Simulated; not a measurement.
# Se6Cu6B2, PBE: a self-consistent calculation at fixed positions

Program: an electronic-structure code (development build), plane waves with its own PAW datasets. The cell is a known structure type with other elements put in, at an estimated volume. It was generated, and needn't be a real material.

## Input

Lengths are in Å, energies in eV and positions fractional. Keys for the starting density, mixing and convergence are left out.

```yaml
crystal:
  lattice:
    - [4.948304, 0.0, 0.0]
    - [0.0, 8.81587, 0.0]
    - [-0.859954, 0.0, 6.019733]
  atoms:
    - { symbol: Se, position: [0.6772, 0.25, 0.4384] }
    - { symbol: Se, position: [0.3228, 0.75, 0.5616] }
    - { symbol: Cu, position: [0.7298, 0.5553, 0.329] }
    - { symbol: Cu, position: [0.2702, 0.0553, 0.671] }
    - { symbol: Cu, position: [0.2702, 0.4447, 0.671] }
    - { symbol: Cu, position: [0.7298, 0.9447, 0.329] }
    - { symbol: B, position: [0.396, 0.25, 0.254] }
    - { symbol: B, position: [0.604, 0.75, 0.746] }
    - { symbol: Se, position: [0.2461, 0.0858, 0.1722] }
    - { symbol: Se, position: [0.7539, 0.5858, 0.8278] }
    - { symbol: Se, position: [0.7539, 0.9142, 0.8278] }
    - { symbol: Se, position: [0.2461, 0.4142, 0.1722] }
    - { symbol: Cu, position: [0.8232, 0.25, 0.9746] }
    - { symbol: Cu, position: [0.1768, 0.75, 0.0254] }
kpoints:
  mp_grid: { grid: [4, 2, 3], shift: [0.0, 0.5, 0.5] }
magnetization:
  spin_polarized: false
scf:
  occupations: { method: cold, width: 0.0753 }
  lower_state_search: "off"
hamiltonian:
  pseudopotentials: { kind: paw }
  xc: pbe
basis:
  ecutwfc: 420
```

## Result

- Free energy: -72863.3769 eV per cell, -5204.5269 eV per atom (its zero depends on the PAW datasets)
- Energy extrapolated to zero smearing: -72863.3791 eV per cell
- Valence electrons: 216
- k-points at the start of the run: 7
- Spin: not polarised

Electrons near each atom are the smooth valence density's integral over a sphere (radii in Å: Se 1.40, Cu 1.40, B 1.15). The spheres may overlap, only waves up to 11 Å⁻¹ are summed, and the values aren't ionic charges.

| Atom | Electrons |
|---|---|
| Se 1 | 15.46 |
| Se 2 | 15.46 |
| Cu 3 | 18.02 |
| Cu 4 | 18.02 |
| Cu 5 | 18.02 |
| Cu 6 | 18.02 |
| B 7 | 4.71 |
| B 8 | 4.71 |
| Se 9 | 15.47 |
| Se 10 | 15.47 |
| Se 11 | 15.47 |
| Se 12 | 15.47 |
| Cu 13 | 18.07 |
| Cu 14 | 18.07 |

Long-wave Fourier components of the smooth valence density, as its integral over the cell times exp(-iG·r), in electrons:

| h k l | d, Å | Re | Im |
|---|---|---|---|
| 0 0 1 | 6.020 | 1.47 | 0.00 |
| 0 1 1 | 4.971 | -13.9 | 0.00 |
| 0 1 -1 | 4.971 | 13.9 | 0.00 |
| 1 0 0 | 4.899 | -7.79 | 0.00 |
| 0 2 0 | 4.408 | 12.3 | 0.00 |
| 1 1 0 | 4.282 | 1.41 | 0.00 |
| 1 -1 0 | 4.282 | -1.41 | 0.00 |
| 1 0 -1 | 4.093 | 16.1 | 0.00 |
| 1 1 -1 | 3.713 | -0.34 | 0.00 |
| 1 -1 -1 | 3.713 | 0.34 | 0.00 |
| 1 0 1 | 3.561 | 41.4 | 0.00 |
| 0 2 1 | 3.556 | -20.5 | 0.00 |
| 0 2 -1 | 3.556 | -20.5 | 0.00 |
| 1 1 1 | 3.302 | 11.8 | 0.00 |

This state isn't known to be the ground state.
